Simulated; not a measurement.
# P8Na8, r2SCAN: a self-consistent calculation at fixed positions

Program: an electronic-structure code (development build), plane waves with its own PAW datasets. The cell is a slab in vacuum. It was generated, and needn't be a real material.

## Input

Lengths are in Å, energies in eV and positions fractional. Keys for the starting density, mixing and convergence are left out.

```yaml
crystal:
  lattice:
    - [8.119628, 0.0, 0.0]
    - [0.207865, 10.164844, 0.0]
    - [0.0, 0.0, 16.102886]
  atoms:
    - { symbol: P, position: [0.369731, 0.104411, 0.019193] }
    - { symbol: P, position: [0.792576, 0.615001, 0.132026] }
    - { symbol: P, position: [0.483623, 0.864513, 0.232169] }
    - { symbol: P, position: [0.252045, 0.366798, 0.223305] }
    - { symbol: P, position: [0.186064, 0.249649, 0.06046] }
    - { symbol: P, position: [0.997251, 0.785856, 0.10316] }
    - { symbol: P, position: [0.558251, 0.723604, 0.133687] }
    - { symbol: P, position: [0.651899, 0.2282, 0.041439] }
    - { symbol: Na, position: [0.134072, 0.012121, 0.141576] }
    - { symbol: Na, position: [0.062673, 0.541198, 0.014342] }
    - { symbol: Na, position: [0.694697, 0.974904, 0.117722] }
    - { symbol: Na, position: [0.470448, 0.492603, 0.063021] }
    - { symbol: Na, position: [0.88109, 0.3376, 0.164515] }
    - { symbol: Na, position: [0.341163, 0.858735, 0.021725] }
    - { symbol: Na, position: [0.212591, 0.644321, 0.244797] }
    - { symbol: Na, position: [0.464984, 0.185435, 0.208757] }
kpoints:
  mp_grid: { grid: [3, 2, 1], shift: [0.5, 0.5, 0.0] }
magnetization:
  spin_polarized: false
scf:
  occupations: { method: fermi_dirac }
  lower_state_search: "off"
hamiltonian:
  pseudopotentials: { kind: paw }
  xc: r2scan
basis:
  ecutwfc: 500
```

## Result

- Free energy: -17980.3759 eV per cell, -1123.7735 eV per atom (its zero depends on the PAW datasets)
- Energy extrapolated to zero smearing: -17980.1785 eV per cell
- Valence electrons: 112
- k-points at the start of the run: 3
- Spin: not polarised

Electrons near each atom are the smooth valence density's integral over a sphere (radii in Å: P 1.39, Na 1.40). The spheres may overlap, only waves up to 11 Å⁻¹ are summed, and the values aren't ionic charges.

| Atom | Electrons |
|---|---|
| P 1 | 4.39 |
| P 2 | 4.40 |
| P 3 | 4.31 |
| P 4 | 4.10 |
| P 5 | 4.31 |
| P 6 | 4.23 |
| P 7 | 4.64 |
| P 8 | 4.09 |
| Na 9 | 8.29 |
| Na 10 | 8.17 |
| Na 11 | 8.30 |
| Na 12 | 8.22 |
| Na 13 | 8.19 |
| Na 14 | 8.30 |
| Na 15 | 8.16 |
| Na 16 | 8.31 |

Long-wave Fourier components of the smooth valence density, as its integral over the cell times exp(-iG·r), in electrons:

| h k l | d, Å | Re | Im |
|---|---|---|---|
| 0 0 1 | 16.103 | 70.7 | -66.7 |
| 0 1 0 | 10.165 | 0.43 | 0.59 |
| 0 1 1 | 8.596 | 0.91 | -0.81 |
| 0 1 -1 | 8.596 | 1.92 | 1.39 |
| 1 0 0 | 8.118 | -9.31 | -17.0 |
| 0 0 2 | 8.051 | 4.68 | -60.6 |
| 1 0 1 | 7.249 | -12.4 | -1.93 |
| 1 0 -1 | 7.249 | 3.48 | -13.2 |
| 1 1 0 | 6.407 | -6.74 | 2.70 |
| 0 1 2 | 6.311 | -2.71 | -2.56 |
| 0 1 -2 | 6.311 | 1.10 | 8.19 |
| 1 -1 0 | 6.281 | -15.5 | -1.78 |
| 1 1 1 | 5.954 | -0.52 | 1.15 |
| 1 1 -1 | 5.954 | -6.87 | -5.19 |

This state isn't known to be the ground state.
